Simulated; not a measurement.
# Ga2Na2P4Sr4, r2SCAN with spin-orbit coupling: a self-consistent calculation at fixed positions

Program: an electronic-structure code (development build), plane waves with its own PAW datasets. The cell is a known structure type with other elements put in, at an estimated volume. It was generated, and needn't be a real material.

## Input

Lengths are in Å, energies in eV and positions fractional. Keys for the starting density, mixing and convergence are left out.

```yaml
crystal:
  lattice:
    - [0.0, 0.0, 6.201002]
    - [6.406378, 0.0, 0.0]
    - [3.203189, 7.018631, -3.100501]
  atoms:
    - { symbol: Ga, position: [0.75, 0.5, 0.0] }
    - { symbol: Ga, position: [0.25, 0.5, 0.0] }
    - { symbol: Na, position: [0.25, 0.0, 0.0] }
    - { symbol: Na, position: [0.75, 0.0, 0.0] }
    - { symbol: P, position: [0.59198, 0.60648, 0.18396] }
    - { symbol: P, position: [0.40802, 0.39352, 0.81604] }
    - { symbol: P, position: [0.90802, 0.79044, 0.81604] }
    - { symbol: P, position: [0.09198, 0.20956, 0.18396] }
    - { symbol: Sr, position: [0.82476, 0.41737, 0.64952] }
    - { symbol: Sr, position: [0.17524, 0.58263, 0.35048] }
    - { symbol: Sr, position: [0.67524, 0.06689, 0.35048] }
    - { symbol: Sr, position: [0.32476, 0.93311, 0.64952] }
kpoints:
  mp_grid: { grid: [3, 3, 3], shift: [0.0, 0.0, 0.0] }
magnetization:
  noncollinear: true
  spin_orbit: true
scf:
  occupations: { method: fermi_dirac, width: 0.0209 }
hamiltonian:
  pseudopotentials: { kind: paw_fr }
  xc: r2scan
basis:
  ecutwfc: 500
```

## Result

- Free energy: -27798.0225 eV per cell, -2316.5019 eV per atom (its zero depends on the PAW datasets)
- Energy extrapolated to zero smearing: -27798.0161 eV per cell
- Valence electrons: 104
- k-points at the start of the run: 8
- Spin: spinor wavefunctions, with every site's spin moment under 0.01 μB

Electrons near each atom are the smooth valence density's integral over a sphere (radii in Å: Ga 1.40, Na 1.40, P 1.39, Sr 1.40). The spheres may overlap, only waves up to 11 Å⁻¹ are summed, and the values aren't ionic charges.

| Atom | Electrons |
|---|---|
| Ga 1 | 12.43 |
| Ga 2 | 12.43 |
| Na 3 | 8.50 |
| Na 4 | 8.50 |
| P 5 | 4.59 |
| P 6 | 4.59 |
| P 7 | 4.59 |
| P 8 | 4.59 |
| Sr 9 | 8.04 |
| Sr 10 | 8.04 |
| Sr 11 | 8.04 |
| Sr 12 | 8.04 |

Long-wave Fourier components of the smooth valence density, as its integral over the cell times exp(-iG·r), in electrons:

| h k l | d, Å | Re | Im |
|---|---|---|---|
| 0 0 1 | 7.019 | 27.7 | 0.00 |
| 0 1 0 | 5.828 | -10.5 | 0.00 |
| 0 1 1 | 5.828 | -10.5 | 0.00 |
| 0 1 2 | 3.779 | -6.32 | 0.00 |
| 0 1 -1 | 3.779 | -6.32 | 0.00 |
| 1 1 1 | 3.762 | 9.09 | 0.00 |
| 1 1 -1 | 3.762 | -9.09 | 0.00 |
| 1 -1 0 | 3.762 | -9.09 | 0.00 |
| 1 -1 -2 | 3.762 | 9.09 | 0.00 |
| 0 0 2 | 3.509 | 20.5 | 0.00 |
| 0 2 1 | 3.203 | 6.12 | 0.00 |
| 2 0 -1 | 3.100 | -5.15 | 0.00 |
| 0 2 0 | 2.914 | 39.1 | 0.00 |
| 0 2 2 | 2.914 | 39.1 | 0.00 |

A later search on this cell and these settings reached a state 28 meV per atom lower, so the state above isn't the ground state.
